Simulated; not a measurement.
# Rb4S5BiSi2, r2SCAN: a self-consistent calculation at fixed positions

Program: an electronic-structure code (development build), plane waves with its own PAW datasets. The cell is a crystal's, with a point defect. It was generated, and needn't be a real material.

## Input

Lengths are in Å, energies in eV and positions fractional. Keys for the starting density, mixing and convergence are left out.

```yaml
crystal:
  lattice:
    - [-0.126308, 7.108027, 0.020227]
    - [6.611225, -3.675739, 0.02253]
    - [-1.21859, 3.551815, -8.295143]
  atoms:
    - { symbol: Rb, position: [0.573148, 0.804502, 0.634432] }
    - { symbol: Rb, position: [0.397632, 0.190533, 0.363723] }
    - { symbol: Rb, position: [0.790397, 0.412349, 0.805054] }
    - { symbol: Rb, position: [0.209453, 0.579559, 0.176796] }
    - { symbol: S, position: [0.089628, 0.82993, 0.618184] }
    - { symbol: S, position: [0.884793, 0.164202, 0.399853] }
    - { symbol: S, position: [0.302828, 0.358557, 0.77658] }
    - { symbol: S, position: [0.690588, 0.636619, 0.223944] }
    - { symbol: Bi, position: [0.257458, 0.015673, 0.000185] }
    - { symbol: S, position: [0.764915, 0.002334, 0.001763] }
    - { symbol: Si, position: [0.096855, 0.049758, 0.828632] }
    - { symbol: Si, position: [0.900836, 0.962198, 0.185086] }
kpoints:
  mp_grid: { grid: [3, 3, 2], shift: [0.0, 0.0, 0.5] }
magnetization:
  spin_polarized: false
scf:
  occupations: { method: cold, width: 0.056 }
  lower_state_search: "off"
hamiltonian:
  pseudopotentials: { kind: paw }
  xc: r2scan
total_charge: -2
basis:
  ecutwfc: 500
```

## Result

- Free energy: -31330.3267 eV per cell, -2610.8606 eV per atom (its zero depends on the PAW datasets)
- Energy extrapolated to zero smearing: -31330.3261 eV per cell
- Valence electrons: 91
- k-points at the start of the run: 9
- Spin: not polarised

Electrons near each atom are the smooth valence density's integral over a sphere (radii in Å: Rb 1.40, S 1.32, Bi 1.40, Si 1.40). The spheres may overlap, only waves up to 11 Å⁻¹ are summed, and the values aren't ionic charges.

| Atom | Electrons |
|---|---|
| Rb 1 | 7.49 |
| Rb 2 | 7.50 |
| Rb 3 | 7.48 |
| Rb 4 | 7.47 |
| S 5 | 5.47 |
| S 6 | 5.49 |
| S 7 | 5.46 |
| S 8 | 5.41 |
| Bi 9 | 13.37 |
| S 10 | 5.48 |
| Si 11 | 4.09 |
| Si 12 | 3.96 |

Long-wave Fourier components of the smooth valence density, as its integral over the cell times exp(-iG·r), in electrons:

| h k l | d, Å | Re | Im |
|---|---|---|---|
| 0 0 1 | 8.299 | 11.3 | 0.57 |
| 0 1 0 | 6.478 | 14.8 | -1.80 |
| 1 -1 1 | 6.044 | 3.72 | -8.61 |
| 1 0 0 | 5.895 | 0.53 | -8.16 |
| 1 -1 0 | 5.790 | 7.33 | -7.00 |
| 1 0 1 | 5.623 | 2.27 | -8.05 |
| 0 1 -1 | 5.502 | 6.75 | -0.85 |
| 0 1 1 | 4.786 | 6.10 | -1.21 |
| 1 -1 2 | 4.305 | 5.65 | -4.31 |
| 1 0 -1 | 4.266 | 5.39 | -7.76 |
| 0 0 2 | 4.150 | -3.04 | -1.01 |
| 1 -1 -1 | 4.038 | -2.74 | -5.51 |
| 1 0 2 | 3.968 | -1.46 | -6.63 |
| 1 -2 1 | 3.759 | -1.11 | -6.58 |

This state isn't known to be the ground state.
